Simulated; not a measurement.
# S8Br4Au2P2, a composed functional: a self-consistent calculation at fixed positions

Program: an electronic-structure code (development build), plane waves with its own PAW datasets. The cell is a known structure type with other elements put in, then strained and with its atoms displaced. It was generated, and needn't be a real material.

## Input

Lengths are in Å, energies in eV and positions fractional. Keys for the starting density, mixing and convergence are left out.

```yaml
crystal:
  lattice:
    - [6.607493, -0.0619, -0.040781]
    - [-0.063912, 6.665002, -0.006537]
    - [-0.687727, -0.003091, 9.117691]
  atoms:
    - { symbol: S, position: [0.873849, 0.50099, 0.228126] }
    - { symbol: S, position: [0.131965, 0.988115, 0.773495] }
    - { symbol: S, position: [0.122667, 0.513002, 0.761492] }
    - { symbol: S, position: [0.871299, 0.001259, 0.231798] }
    - { symbol: Br, position: [0.413919, 0.23444, 0.155512] }
    - { symbol: Br, position: [0.577095, 0.757482, 0.852304] }
    - { symbol: S, position: [0.308109, 0.253009, 0.512453] }
    - { symbol: S, position: [0.695015, 0.739124, 0.496322] }
    - { symbol: Au, position: [0.978753, 0.490032, 0.006029] }
    - { symbol: Au, position: [0.99754, 0.007181, 0.002882] }
    - { symbol: P, position: [0.268157, 0.252245, 0.724054] }
    - { symbol: P, position: [0.718753, 0.742258, 0.269833] }
    - { symbol: Br, position: [0.782116, 0.227897, 0.537696] }
    - { symbol: Br, position: [0.208225, 0.744718, 0.448737] }
    - { symbol: S, position: [0.551411, 0.250488, 0.847027] }
    - { symbol: S, position: [0.440226, 0.744936, 0.165544] }
kpoints:
  mp_grid: { grid: [3, 3, 2], shift: [0.0, 0.0, 0.0] }
magnetization:
  spin_polarized: false
scf:
  occupations: { method: methfessel_paxton, width: 0.1324 }
  lower_state_search: "off"
hamiltonian:
  pseudopotentials: { kind: paw }
  xc:
    exchange: { pbe: { weight: 1.0, kappa: 0.894, mu: 0.201 } }
    correlation: lda
basis:
  ecutwfc: 420
```

## Result

- Free energy: -46544.7769 eV per cell, -2909.0486 eV per atom (its zero depends on the PAW datasets)
- Energy extrapolated to zero smearing: -46544.7719 eV per cell
- Valence electrons: 124
- k-points at the start of the run: 10
- Spin: not polarised

Electrons near each atom are the smooth valence density's integral over a sphere (radii in Å: S 1.32, Br 1.40, Au 1.40, P 1.39). The spheres may overlap, only waves up to 11 Å⁻¹ are summed, and the values aren't ionic charges.

| Atom | Electrons |
|---|---|
| S 1 | 5.66 |
| S 2 | 5.47 |
| S 3 | 5.39 |
| S 4 | 5.50 |
| Br 5 | 5.87 |
| Br 6 | 5.86 |
| S 7 | 5.32 |
| S 8 | 5.17 |
| Au 9 | 17.87 |
| Au 10 | 17.85 |
| P 11 | 5.67 |
| P 12 | 5.76 |
| Br 13 | 5.82 |
| Br 14 | 5.82 |
| S 15 | 5.15 |
| S 16 | 5.26 |

Long-wave Fourier components of the smooth valence density, as its integral over the cell times exp(-iG·r), in electrons:

| h k l | d, Å | Re | Im |
|---|---|---|---|
| 0 0 1 | 9.113 | 27.2 | -1.63 |
| 0 1 0 | 6.664 | 0.61 | -1.02 |
| 1 0 0 | 6.585 | 26.1 | 2.06 |
| 1 0 -1 | 5.556 | 13.8 | 3.11 |
| 0 1 -1 | 5.385 | -8.07 | -2.01 |
| 0 1 1 | 5.374 | 9.05 | -1.02 |
| 1 0 1 | 5.142 | 34.6 | 1.55 |
| 1 -1 0 | 4.729 | 5.66 | -0.36 |
| 1 1 0 | 4.640 | -6.15 | -2.64 |
| 0 0 2 | 4.557 | 18.1 | -1.57 |
| 1 -1 -1 | 4.299 | 0.74 | -1.16 |
| 1 1 -1 | 4.237 | -0.32 | -4.45 |
| 1 -1 1 | 4.103 | 1.17 | -0.43 |
| 1 1 1 | 4.040 | -2.26 | -4.11 |

This state isn't known to be the ground state.
